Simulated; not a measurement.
# Ag3Sn3As3, PBE: a self-consistent calculation at fixed positions

Program: an electronic-structure code (development build), plane waves with its own PAW datasets. The cell is a known structure type with other elements put in, then strained and with its atoms displaced. It was generated, and needn't be a real material.

## Input

Lengths are in Å, energies in eV and positions fractional. Keys for the starting density, mixing and convergence are left out.

```yaml
crystal:
  lattice:
    - [7.297627, 0.022926, -0.049785]
    - [-3.628959, 6.350773, 0.010262]
    - [-0.029509, -0.010013, 4.342592]
  atoms:
    - { symbol: Ag, position: [0.249913, 0.996922, 0.007789] }
    - { symbol: Ag, position: [0.746225, 0.747769, 0.997215] }
    - { symbol: Ag, position: [0.002414, 0.25818, 0.011916] }
    - { symbol: Sn, position: [0.590537, 0.997357, 0.50415] }
    - { symbol: Sn, position: [0.405888, 0.412774, 0.511052] }
    - { symbol: Sn, position: [0.006406, 0.591737, 0.50208] }
    - { symbol: As, position: [0.338582, 0.664729, 0.995441] }
    - { symbol: As, position: [0.657986, 0.322758, 0.993364] }
    - { symbol: As, position: [0.994707, 0.993776, 0.52374] }
kpoints:
  mp_grid: { grid: [3, 3, 4], shift: [0.5, 0.5, 0.5] }
magnetization:
  spin_polarized: false
scf:
  occupations: { method: fermi_dirac }
  lower_state_search: "off"
hamiltonian:
  pseudopotentials: { kind: paw }
  xc: pbe
basis:
  ecutwfc: 420
```

## Result

- Free energy: -55412.0880 eV per cell, -6156.8987 eV per atom (its zero depends on the PAW datasets)
- Energy extrapolated to zero smearing: -55412.0590 eV per cell
- Valence electrons: 144
- k-points at the start of the run: 18
- Spin: not polarised

Electrons near each atom are the smooth valence density's integral over a sphere (radii in Å: Ag 1.40, Sn 1.40, As 1.40). The spheres may overlap, only waves up to 11 Å⁻¹ are summed, and the values aren't ionic charges.

| Atom | Electrons |
|---|---|
| Ag 1 | 17.99 |
| Ag 2 | 18.00 |
| Ag 3 | 17.98 |
| Sn 4 | 12.07 |
| Sn 5 | 12.06 |
| Sn 6 | 12.05 |
| As 7 | 13.97 |
| As 8 | 13.93 |
| As 9 | 13.96 |

Long-wave Fourier components of the smooth valence density, as its integral over the cell times exp(-iG·r), in electrons:

| h k l | d, Å | Re | Im |
|---|---|---|---|
| 0 1 0 | 6.362 | 8.32 | 0.85 |
| 1 0 0 | 6.347 | 7.61 | -0.68 |
| 1 -1 0 | 6.313 | 8.23 | 1.47 |
| 0 0 1 | 4.342 | 27.3 | 2.15 |
| 1 1 0 | 3.677 | 7.04 | -8.18 |
| 1 -2 0 | 3.657 | 7.10 | -13.5 |
| 2 -1 0 | 3.648 | 6.67 | 10.0 |
| 1 0 -1 | 3.608 | -2.12 | 0.28 |
| 0 1 -1 | 3.594 | -1.10 | -1.15 |
| 1 -1 -1 | 3.594 | -2.43 | -2.21 |
| 0 1 1 | 3.579 | -3.00 | -0.66 |
| 1 -1 1 | 3.562 | -1.65 | 1.60 |
| 1 0 1 | 3.561 | -3.91 | -0.61 |
| 0 2 0 | 3.181 | 1.78 | 1.51 |

This state isn't known to be the ground state.
